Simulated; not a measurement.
# F4P2N2Ag2Se4Al2, r2SCAN: a self-consistent calculation at fixed positions

Program: an electronic-structure code (development build), plane waves with its own PAW datasets. The cell is a stack of two films. It was generated, and needn't be a real material.

## Input

Lengths are in Å, energies in eV and positions fractional. Keys for the starting density, mixing and convergence are left out.

```yaml
crystal:
  lattice:
    - [5.257383, -0.03311, -0.00687]
    - [0.033876, -5.408831, 0.026451]
    - [-0.013747, -0.051735, 10.492786]
  atoms:
    - { symbol: F, position: [0.510345, 0.035582, 0.04322] }
    - { symbol: F, position: [0.017587, 0.744784, 0.167348] }
    - { symbol: F, position: [0.496752, 0.96898, 0.309892] }
    - { symbol: F, position: [0.007625, 0.376423, 0.253551] }
    - { symbol: P, position: [0.581144, 0.322748, 0.058531] }
    - { symbol: P, position: [0.074172, 0.469602, 0.147845] }
    - { symbol: "N", position: [0.370014, 0.444453, 0.133052] }
    - { symbol: "N", position: [0.871871, 0.352336, 0.075275] }
    - { symbol: Ag, position: [0.507001, 0.736617, 0.908226] }
    - { symbol: Ag, position: [0.498317, 0.232479, 0.613707] }
    - { symbol: Se, position: [0.777638, 0.992003, 0.752937] }
    - { symbol: Se, position: [0.264587, 0.972475, 0.463839] }
    - { symbol: Se, position: [0.250471, 0.487166, 0.755812] }
    - { symbol: Se, position: [0.761135, 0.521985, 0.468] }
    - { symbol: Al, position: [0.012312, 0.239328, 0.90267] }
    - { symbol: Al, position: [0.016446, 0.744186, 0.607622] }
kpoints:
  mp_grid: { grid: [4, 4, 2], shift: [0.5, 0.0, 0.5] }
magnetization:
  spin_polarized: false
scf:
  occupations: { method: gaussian, width: 0.0523 }
  lower_state_search: "off"
hamiltonian:
  pseudopotentials: { kind: paw }
  xc: r2scan
basis:
  ecutwfc: 500
```

## Result

- Free energy: -43723.0687 eV per cell, -2732.6918 eV per atom (its zero depends on the PAW datasets)
- Energy extrapolated to zero smearing: -43723.0684 eV per cell
- Valence electrons: 156
- k-points at the start of the run: 16
- Spin: not polarised

Electrons near each atom are the smooth valence density's integral over a sphere (radii in Å: F 0.96, P 1.39, N 1.02, Ag 1.40, Se 1.40, Al 1.40). The spheres may overlap, only waves up to 11 Å⁻¹ are summed, and the values aren't ionic charges.

| Atom | Electrons |
|---|---|
| F 1 | 6.85 |
| F 2 | 6.88 |
| F 3 | 6.63 |
| F 4 | 7.17 |
| P 5 | 7.83 |
| P 6 | 12.10 |
| N 7 | 5.52 |
| N 8 | 5.73 |
| Ag 9 | 18.12 |
| Ag 10 | 18.30 |
| Se 11 | 15.27 |
| Se 12 | 15.03 |
| Se 13 | 15.31 |
| Se 14 | 14.99 |
| Al 15 | 2.06 |
| Al 16 | 2.33 |

Long-wave Fourier components of the smooth valence density, as its integral over the cell times exp(-iG·r), in electrons:

| h k l | d, Å | Re | Im |
|---|---|---|---|
| 0 0 1 | 10.492 | -6.11 | 17.2 |
| 0 1 0 | 5.408 | -3.57 | -3.02 |
| 1 0 0 | 5.257 | -27.8 | -0.43 |
| 0 0 2 | 5.246 | 2.07 | -5.58 |
| 0 1 1 | 4.827 | -6.26 | 17.6 |
| 0 1 -1 | 4.788 | -7.66 | 8.94 |
| 1 0 -1 | 4.705 | 0.52 | 21.0 |
| 1 0 1 | 4.695 | -4.78 | -17.7 |
| 1 1 0 | 3.794 | -15.6 | 4.30 |
| 0 1 2 | 3.784 | -26.4 | 10.5 |
| 0 1 -2 | 3.747 | 31.8 | -3.51 |
| 1 -1 0 | 3.746 | -16.9 | -0.03 |
| 1 0 -2 | 3.719 | -18.5 | 9.98 |
| 1 0 2 | 3.708 | -20.5 | -0.10 |

This state isn't known to be the ground state.
